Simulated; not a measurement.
# IrMn2FeN, PBE: a self-consistent calculation at fixed positions

Program: an electronic-structure code (development build), plane waves with its own PAW datasets. The cell is a crystal's, with a point defect. It was generated, and needn't be a real material.

## Input

Lengths are in Å, energies in eV and positions fractional. Keys for the starting density, mixing and convergence are left out.

```yaml
crystal:
  lattice:
    - [3.955843, 0.059811, -0.062372]
    - [0.059811, 3.946676, 0.058389]
    - [-0.062372, 0.058389, 4.105723]
  atoms:
    - { symbol: Ir, position: [0.015781, 0.962223, 0.001164] }
    - { symbol: Mn, position: [0.927027, 0.591553, 0.50019] }
    - { symbol: Mn, position: [0.552197, 0.019873, 0.455408] }
    - { symbol: Fe, position: [0.522132, 0.437372, 0.040746] }
    - { symbol: "N", position: [0.535348, 0.48953, 0.466907] }
kpoints:
  mp_grid: { grid: [5, 5, 5], shift: [0.0, 0.0, 0.0] }
magnetization:
  spin_polarized: false
scf:
  occupations: { method: fermi_dirac }
  lower_state_search: "off"
hamiltonian:
  pseudopotentials: { kind: paw }
  xc: pbe
basis:
  ecutwfc: 420
```

## Result

- Free energy: -24595.1116 eV per cell, -4919.0223 eV per atom (its zero depends on the PAW datasets)
- Energy extrapolated to zero smearing: -24594.9717 eV per cell
- Valence electrons: 68
- k-points at the start of the run: 63
- Spin: not polarised

Electrons near each atom are the smooth valence density's integral over a sphere (radii in Å: Ir 1.40, Mn 1.40, Fe 1.40, N 1.02). The spheres may overlap, only waves up to 11 Å⁻¹ are summed, and the values aren't ionic charges.

| Atom | Electrons |
|---|---|
| Ir 1 | 15.81 |
| Mn 2 | 15.66 |
| Mn 3 | 15.15 |
| Fe 4 | 16.17 |
| N 5 | 5.37 |

Long-wave Fourier components of the smooth valence density, as its integral over the cell times exp(-iG·r), in electrons:

| h k l | d, Å | Re | Im |
|---|---|---|---|
| 0 0 1 | 4.103 | -2.28 | -7.65 |
| 1 0 0 | 3.953 | -5.00 | 10.7 |
| 0 1 0 | 3.944 | -2.05 | 2.67 |
| 1 0 -1 | 2.893 | 0.56 | -14.0 |
| 0 1 1 | 2.886 | -0.27 | -5.58 |
| 1 1 0 | 2.836 | 4.07 | 9.17 |
| 1 0 1 | 2.803 | 3.23 | -1.69 |
| 0 1 -1 | 2.802 | 2.53 | -6.37 |
| 1 -1 0 | 2.750 | 6.23 | -15.9 |
| 1 1 -1 | 2.334 | 28.1 | -0.02 |
| 1 1 1 | 2.332 | 31.2 | -1.70 |
| 1 -1 -1 | 2.331 | 25.7 | -0.25 |
| 1 -1 1 | 2.240 | 22.9 | -0.91 |
| 0 0 2 | 2.051 | 29.5 | 0.57 |

This state isn't known to be the ground state.
